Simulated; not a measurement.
# P6Sr2, PBE: a self-consistent calculation at fixed positions

Program: an electronic-structure code (development build), plane waves with its own PAW datasets. The cell is disordered. It was generated, and needn't be a real material.

## Input

Lengths are in Å, energies in eV and positions fractional. Keys for the starting density, mixing and convergence are left out.

```yaml
crystal:
  lattice:
    - [5.321237, -1.009418, 1.030705]
    - [-0.676163, 5.151631, -0.217855]
    - [-0.286166, -0.412482, 6.672538]
  atoms:
    - { symbol: P, position: [0.113026, 0.017551, 0.292392] }
    - { symbol: P, position: [0.908005, 0.85303, 0.979281] }
    - { symbol: Sr, position: [0.322896, 0.561926, 0.091036] }
    - { symbol: Sr, position: [0.792074, 0.562212, 0.569381] }
    - { symbol: P, position: [0.338429, 0.791859, 0.683698] }
    - { symbol: P, position: [0.634848, 0.98626, 0.378199] }
    - { symbol: P, position: [0.642114, 0.16775, 0.046053] }
    - { symbol: P, position: [0.070674, 0.22187, 0.736282] }
kpoints:
  mp_grid: { grid: [4, 4, 3], shift: [0.5, 0.5, 0.0] }
magnetization:
  spin_polarized: false
scf:
  occupations: { method: fermi_dirac }
  lower_state_search: "off"
hamiltonian:
  pseudopotentials: { kind: paw }
  xc: pbe
basis:
  ecutwfc: 420
```

## Result

- Free energy: -11623.5861 eV per cell, -1452.9483 eV per atom (its zero depends on the PAW datasets)
- Energy extrapolated to zero smearing: -11623.5261 eV per cell
- Valence electrons: 50
- k-points at the start of the run: 24
- Spin: not polarised

Electrons near each atom are the smooth valence density's integral over a sphere (radii in Å: P 1.39, Sr 1.40). The spheres may overlap, only waves up to 11 Å⁻¹ are summed, and the values aren't ionic charges.

| Atom | Electrons |
|---|---|
| P 1 | 4.29 |
| P 2 | 4.35 |
| Sr 3 | 8.11 |
| Sr 4 | 8.09 |
| P 5 | 4.21 |
| P 6 | 4.38 |
| P 7 | 4.25 |
| P 8 | 4.20 |

Long-wave Fourier components of the smooth valence density, as its integral over the cell times exp(-iG·r), in electrons:

| h k l | d, Å | Re | Im |
|---|---|---|---|
| 0 0 1 | 6.600 | 1.37 | -0.53 |
| 1 0 0 | 5.187 | 1.08 | 0.92 |
| 0 1 0 | 4.930 | -1.05 | 5.04 |
| 1 0 1 | 4.371 | -4.14 | -3.10 |
| 1 -1 0 | 4.284 | 0.65 | 2.65 |
| 0 1 -1 | 4.050 | 0.80 | 1.73 |
| 1 -1 1 | 3.877 | 3.92 | 6.71 |
| 0 1 1 | 3.856 | -0.33 | -4.07 |
| 1 0 -1 | 3.837 | 0.01 | -9.51 |
| 1 -1 -1 | 3.364 | -1.75 | 7.28 |
| 0 0 2 | 3.300 | 3.97 | -7.96 |
| 1 1 0 | 3.129 | 2.19 | -0.36 |
| 1 0 2 | 2.969 | -3.40 | 7.63 |
| 1 1 1 | 2.881 | 11.2 | 5.72 |

This state isn't known to be the ground state.
